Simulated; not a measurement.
# Zr2Br2, PBE: a self-consistent calculation at fixed positions

Program: an electronic-structure code (development build), plane waves with its own PAW datasets. The cell is strained, with displaced atoms. It was generated, and needn't be a real material.

## Input

Lengths are in Å, energies in eV and positions fractional. Keys for the starting density, mixing and convergence are left out.

```yaml
crystal:
  lattice:
    - [3.434392, -0.01081, -0.050728]
    - [-1.726558, 3.124774, 0.065748]
    - [-1.855814, 1.169749, 9.247205]
  atoms:
    - { symbol: Zr, position: [0.189012, 0.753494, 0.63864] }
    - { symbol: Zr, position: [0.821837, 0.221739, 0.389361] }
    - { symbol: Br, position: [0.398081, 0.665289, 0.167227] }
    - { symbol: Br, position: [0.605152, 0.423931, 0.855508] }
kpoints:
  mp_grid: { grid: [6, 6, 2], shift: [0.5, 0.5, 0.5] }
magnetization:
  spin_polarized: false
scf:
  occupations: { method: fermi_dirac }
  lower_state_search: "off"
hamiltonian:
  pseudopotentials: { kind: paw }
  xc: pbe
basis:
  ecutwfc: 420
```

## Result

- Free energy: -13937.6867 eV per cell, -3484.4217 eV per atom (its zero depends on the PAW datasets)
- Energy extrapolated to zero smearing: -13937.6708 eV per cell
- Valence electrons: 38
- k-points at the start of the run: 36
- Spin: not polarised

Electrons near each atom are the smooth valence density's integral over a sphere (radii in Å: Zr 1.40, Br 1.40). The spheres may overlap, only waves up to 11 Å⁻¹ are summed, and the values aren't ionic charges.

| Atom | Electrons |
|---|---|
| Zr 1 | 9.95 |
| Zr 2 | 9.91 |
| Br 3 | 6.11 |
| Br 4 | 6.15 |

Long-wave Fourier components of the smooth valence density, as its integral over the cell times exp(-iG·r), in electrons:

| h k l | d, Å | Re | Im |
|---|---|---|---|
| 0 0 1 | 9.203 | -8.44 | 0.86 |
| 0 0 2 | 4.601 | -3.27 | 0.44 |
| 0 1 0 | 3.090 | -2.93 | 1.34 |
| 0 0 3 | 3.068 | 2.27 | -0.92 |
| 0 1 1 | 3.059 | -8.34 | -0.28 |
| 1 -1 -1 | 3.010 | -0.71 | -1.50 |
| 1 0 0 | 2.979 | 0.29 | -0.12 |
| 1 0 -1 | 2.940 | -10.3 | -0.54 |
| 1 -1 0 | 2.922 | -8.91 | 1.36 |
| 0 1 -1 | 2.814 | 1.88 | 2.14 |
| 1 -1 -2 | 2.803 | 0.73 | -1.63 |
| 0 1 2 | 2.747 | 14.4 | -2.82 |
| 1 0 1 | 2.739 | -0.80 | -0.09 |
| 1 0 -2 | 2.651 | 12.7 | 1.79 |

This state isn't known to be the ground state.
